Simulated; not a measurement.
# Ho2O2Cl2, RPBE with spin-orbit coupling: a self-consistent calculation at fixed positions

Program: an electronic-structure code (development build), plane waves with its own PAW datasets. The cell is a known structure type with other elements put in, at an estimated volume. It was generated, and needn't be a real material.

## Input

Lengths are in Å, energies in eV and positions fractional. Keys for the starting density, mixing and convergence are left out.

```yaml
crystal:
  lattice:
    - [3.97077621, 0.0, 0.0]
    - [0.0, 3.97077621, 0.0]
    - [0.0, 0.0, 7.04968482]
  atoms:
    - { symbol: Ho, position: [0.0, 0.5, 0.164], spin: 4, spin_axis: [1.0, 0.0, 0.0] }
    - { symbol: Ho, position: [0.5, 0.0, 0.836], spin: 4, spin_axis: [1.0, 0.0, 0.0] }
    - { symbol: O, position: [0.0, 0.0, 0.0] }
    - { symbol: O, position: [0.5, 0.5, 0.0] }
    - { symbol: Cl, position: [0.0, 0.5, 0.635] }
    - { symbol: Cl, position: [0.5, 0.0, 0.365] }
kpoints:
  mp_grid: { grid: [5, 5, 3], shift: [0.5, 0.5, 0.5] }
magnetization:
  noncollinear: true
  spin_orbit: true
scf:
  occupations: { method: fermi_dirac }
hamiltonian:
  pseudopotentials: { kind: paw_fr }
  xc: rpbe
basis:
  ecutwfc: 420
```

## Result

- Free energy: -26004.5721 eV per cell, -4334.0954 eV per atom (its zero depends on the PAW datasets)
- Energy extrapolated to zero smearing: -26004.5477 eV per cell
- Valence electrons: 68
- k-points at the start of the run: 18
- Spin: spinor wavefunctions
- Total spin moment of the cell: about (7.7, 0.0, 0.0) μB

Electrons near each atom are the smooth valence density's integral over a sphere (radii in Å: Ho 1.40, O 0.95, Cl 1.28). The spheres may overlap, only waves up to 11 Å⁻¹ are summed, and the values aren't ionic charges. The spin moments are the program's own, under a smooth weight round each atom that overlaps its neighbours', so an atom can show some of a neighbour's spin and they needn't add up to the total.

| Atom | Electrons | Spin moment (x, y, z), μB |
|---|---|---|
| Ho 1 | 18.76 | 3.64, 0.00, 0.00 |
| Ho 2 | 18.76 | 3.64, 0.00, 0.00 |
| O 3 | 5.72 | 0.17, 0.00, 0.00 |
| O 4 | 5.72 | 0.17, 0.00, 0.00 |
| Cl 5 | 6.24 | 0.02, 0.00, 0.00 |
| Cl 6 | 6.24 | 0.02, 0.00, 0.00 |

Long-wave Fourier components of the smooth valence density, as its integral over the cell times exp(-iG·r), in electrons:

| h k l | d, Å | Re | Im |
|---|---|---|---|
| 0 0 1 | 7.050 | 22.8 | 0.00 |
| 0 0 2 | 3.525 | -4.94 | 0.00 |
| 0 1 1 | 3.460 | 0.00 | 18.7 |
| 0 1 -1 | 3.460 | 0.00 | -18.7 |
| 1 0 1 | 3.460 | 0.00 | -18.7 |
| 1 0 -1 | 3.460 | 0.00 | 18.7 |
| 1 1 0 | 2.808 | -23.3 | 0.00 |
| 1 -1 0 | 2.808 | -23.3 | 0.00 |
| 0 1 2 | 2.636 | 0.00 | 27.3 |
| 0 1 -2 | 2.636 | 0.00 | -27.3 |
| 1 0 2 | 2.636 | 0.00 | -27.3 |
| 1 0 -2 | 2.636 | 0.00 | 27.3 |
| 1 1 1 | 2.608 | -0.53 | 0.00 |
| 1 1 -1 | 2.608 | -0.53 | 0.00 |

A later search on this cell and these settings reached a state 7.5 meV per atom lower, so the state above isn't the ground state. An open f shell has many self-consistent states, and a run often ends in a higher one.
